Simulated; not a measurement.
# ZrInAu2, PBEsol: a self-consistent calculation at fixed positions

Program: an electronic-structure code (development build), plane waves with its own PAW datasets. The cell is strained, with displaced atoms. It was generated, and needn't be a real material.

## Input

Lengths are in Å, energies in eV and positions fractional. Keys for the starting density, mixing and convergence are left out.

```yaml
crystal:
  lattice:
    - [0.125257, 3.513354, 3.311753]
    - [3.354068, 0.115131, 3.321879]
    - [3.547937, 3.717349, -0.078738]
  atoms:
    - { symbol: Zr, position: [0.541333, 0.52965, 0.466393] }
    - { symbol: In, position: [0.033128, 0.01121, 0.957855] }
    - { symbol: Au, position: [0.27595, 0.228269, 0.272239] }
    - { symbol: Au, position: [0.72046, 0.732904, 0.766463] }
kpoints:
  mp_grid: { grid: [5, 5, 4], shift: [0.5, 0.0, 0.5] }
magnetization:
  spin_polarized: false
scf:
  occupations: { method: fermi_dirac }
  lower_state_search: "off"
hamiltonian:
  pseudopotentials: { kind: paw }
  xc: pbesol
basis:
  ecutwfc: 420
```

## Result

- Free energy: -35669.7633 eV per cell, -8917.4408 eV per atom (its zero depends on the PAW datasets)
- Energy extrapolated to zero smearing: -35669.7368 eV per cell
- Valence electrons: 63
- k-points at the start of the run: 50
- Spin: not polarised

Electrons near each atom are the smooth valence density's integral over a sphere (radii in Å: Zr 1.40, In 1.40, Au 1.40). The spheres may overlap, only waves up to 11 Å⁻¹ are summed, and the values aren't ionic charges.

| Atom | Electrons |
|---|---|
| Zr 1 | 9.94 |
| In 2 | 11.55 |
| Au 3 | 17.94 |
| Au 4 | 17.95 |

Long-wave Fourier components of the smooth valence density, as its integral over the cell times exp(-iG·r), in electrons:

| h k l | d, Å | Re | Im |
|---|---|---|---|
| 0 0 1 | 4.140 | 0.87 | 0.86 |
| 1 1 1 | 4.015 | 6.86 | 1.76 |
| 0 1 0 | 3.845 | 2.15 | 0.83 |
| 1 0 0 | 3.834 | -3.16 | 0.01 |
| 1 0 1 | 3.546 | -10.4 | 3.02 |
| 0 1 1 | 3.377 | -11.0 | 1.75 |
| 1 1 0 | 3.355 | -11.2 | -8.56 |
| 1 1 2 | 2.565 | 30.5 | -0.65 |
| 0 1 -1 | 2.467 | 28.4 | 0.84 |
| 2 1 1 | 2.408 | 26.9 | -2.95 |
| 1 0 -1 | 2.403 | 27.2 | -2.26 |
| 1 2 1 | 2.358 | 27.2 | 0.19 |
| 1 -1 0 | 2.341 | 27.2 | -3.03 |
| 1 0 2 | 2.194 | 4.72 | 0.29 |

This state isn't known to be the ground state.
